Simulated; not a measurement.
# Bi4PrTbAu2, PBE: a self-consistent calculation at fixed positions

Program: an electronic-structure code (development build), plane waves with its own PAW datasets. The cell is a crystal's, with a point defect. It was generated, and needn't be a real material.

## Input

Lengths are in Å, energies in eV and positions fractional. Keys for the starting density, mixing and convergence are left out.

```yaml
crystal:
  lattice:
    - [4.464969, -0.035796, 0.0769]
    - [-0.035796, 4.496618, 0.001618]
    - [0.164139, 0.003454, 9.327151]
  atoms:
    - { symbol: Bi, position: [0.241119, 0.297061, 0.818464] }
    - { symbol: Bi, position: [0.769108, 0.74315, 0.18655] }
    - { symbol: Pr, position: [0.73153, 0.733634, 0.764233] }
    - { symbol: Tb, position: [0.212276, 0.266979, 0.23612] }
    - { symbol: Bi, position: [0.75346, 0.236416, 0.499576] }
    - { symbol: Bi, position: [0.23154, 0.765099, 0.496291] }
    - { symbol: Au, position: [0.745327, 0.248152, 0.994206] }
    - { symbol: Au, position: [0.262945, 0.745807, 0.998076] }
kpoints:
  mp_grid: { grid: [4, 4, 2], shift: [0.5, 0.5, 0.0] }
magnetization:
  spin_polarized: false
scf:
  occupations: { method: fermi_dirac }
  lower_state_search: "off"
hamiltonian:
  pseudopotentials: { kind: paw }
  xc: pbe
basis:
  ecutwfc: 420
```

## Result

- Free energy: -92760.5216 eV per cell, -11595.0652 eV per atom (its zero depends on the PAW datasets)
- Energy extrapolated to zero smearing: -92759.9300 eV per cell
- Valence electrons: 130
- k-points at the start of the run: 16
- Spin: not polarised

Electrons near each atom are the smooth valence density's integral over a sphere (radii in Å: Bi 1.40, Pr 1.40, Tb 1.40, Au 1.40). The spheres may overlap, only waves up to 11 Å⁻¹ are summed, and the values aren't ionic charges.

| Atom | Electrons |
|---|---|
| Bi 1 | 13.12 |
| Bi 2 | 13.03 |
| Pr 3 | 10.57 |
| Tb 4 | 16.98 |
| Bi 5 | 12.96 |
| Bi 6 | 12.96 |
| Au 7 | 18.04 |
| Au 8 | 18.07 |

Long-wave Fourier components of the smooth valence density, as its integral over the cell times exp(-iG·r), in electrons:

| h k l | d, Å | Re | Im |
|---|---|---|---|
| 0 0 1 | 9.323 | 22.0 | -5.73 |
| 0 0 2 | 4.662 | 14.4 | 1.50 |
| 0 1 0 | 4.496 | -4.41 | -5.69 |
| 1 0 0 | 4.463 | 4.24 | -5.76 |
| 1 0 1 | 4.081 | -5.41 | -5.78 |
| 0 1 1 | 4.052 | -6.53 | -2.27 |
| 0 1 -1 | 4.048 | -0.85 | 1.05 |
| 1 0 -1 | 3.972 | 1.20 | 4.02 |
| 1 0 2 | 3.281 | 5.79 | 4.41 |
| 0 1 2 | 3.238 | 14.5 | 3.91 |
| 0 1 -2 | 3.234 | -4.14 | 6.85 |
| 1 -1 0 | 3.193 | -7.56 | 6.00 |
| 1 0 -2 | 3.169 | -12.2 | 6.45 |
| 1 1 0 | 3.142 | 6.98 | 0.24 |

This state isn't known to be the ground state.
